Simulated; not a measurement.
# HgC4N6, r2SCAN: a self-consistent calculation at fixed positions

Program: an electronic-structure code (development build), plane waves with its own PAW datasets. The cell is a known structure type with other elements put in, at an estimated volume. It was generated, and needn't be a real material.

## Input

Lengths are in Å, energies in eV and positions fractional. Keys for the starting density, mixing and convergence are left out.

```yaml
crystal:
  lattice:
    - [4.84116, 0.0, 0.0]
    - [-1.652275, 5.350859, 0.0]
    - [-2.066402, -2.282495, 5.434212]
  atoms:
    - { symbol: Hg, position: [0.0, 0.0, 0.0] }
    - { symbol: C, position: [0.211, 0.131, 0.8091] }
    - { symbol: C, position: [0.789, 0.869, 0.1909] }
    - { symbol: "N", position: [0.3881, 0.0127, 0.7443] }
    - { symbol: "N", position: [0.6119, 0.9873, 0.2557] }
    - { symbol: C, position: [0.192, 0.324, 0.7372] }
    - { symbol: C, position: [0.808, 0.676, 0.2628] }
    - { symbol: "N", position: [0.3306, 0.4104, 0.617] }
    - { symbol: "N", position: [0.6694, 0.5896, 0.383] }
    - { symbol: "N", position: [0.028, 0.4587, 0.7829] }
    - { symbol: "N", position: [0.972, 0.5413, 0.2171] }
kpoints:
  mp_grid: { grid: [4, 4, 4], shift: [0.0, 0.5, 0.5] }
magnetization:
  spin_polarized: false
scf:
  occupations: { method: fermi_dirac, width: 0.0243 }
  lower_state_search: "off"
hamiltonian:
  pseudopotentials: { kind: paw }
  xc: r2scan
basis:
  ecutwfc: 500
```

## Result

- Free energy: -17121.7899 eV per cell, -1556.5264 eV per atom (its zero depends on the PAW datasets)
- Energy extrapolated to zero smearing: -17121.7820 eV per cell
- Valence electrons: 66
- k-points at the start of the run: 32
- Spin: not polarised

Electrons near each atom are the smooth valence density's integral over a sphere (radii in Å: Hg 1.40, C 1.06, N 1.02). The spheres may overlap, only waves up to 11 Å⁻¹ are summed, and the values aren't ionic charges.

| Atom | Electrons |
|---|---|
| Hg 1 | 18.92 |
| C 2 | 4.99 |
| C 3 | 4.99 |
| N 4 | 4.81 |
| N 5 | 4.81 |
| C 6 | 5.80 |
| C 7 | 5.80 |
| N 8 | 4.95 |
| N 9 | 4.95 |
| N 10 | 4.88 |
| N 11 | 4.88 |

Long-wave Fourier components of the smooth valence density, as the integral over the cell of the density times exp(-iG·r), in electrons:

| h k l | d, Å | Re | Im |
|---|---|---|---|
| 0 0 1 | 5.434 | 13.7 | 0.00 |
| 0 1 0 | 4.933 | 10.8 | 0.00 |
| 0 1 -1 | 4.659 | 5.92 | 0.00 |
| 1 0 -1 | 4.347 | -1.29 | 0.00 |
| 1 0 0 | 4.158 | 16.6 | 0.00 |
| 1 -1 0 | 4.133 | 18.2 | 0.00 |
| 1 -1 -1 | 3.481 | 10.9 | 0.00 |
| 1 -1 1 | 3.127 | 7.17 | 0.00 |
| 0 1 1 | 3.103 | 28.7 | 0.00 |
| 1 1 -1 | 3.079 | 7.95 | 0.00 |
| 1 0 -2 | 2.939 | 11.7 | 0.00 |
| 0 1 -2 | 2.902 | 11.6 | 0.00 |
| 1 0 1 | 2.769 | 31.7 | 0.00 |
| 0 0 2 | 2.717 | -6.42 | 0.00 |

This state isn't known to be the ground state.
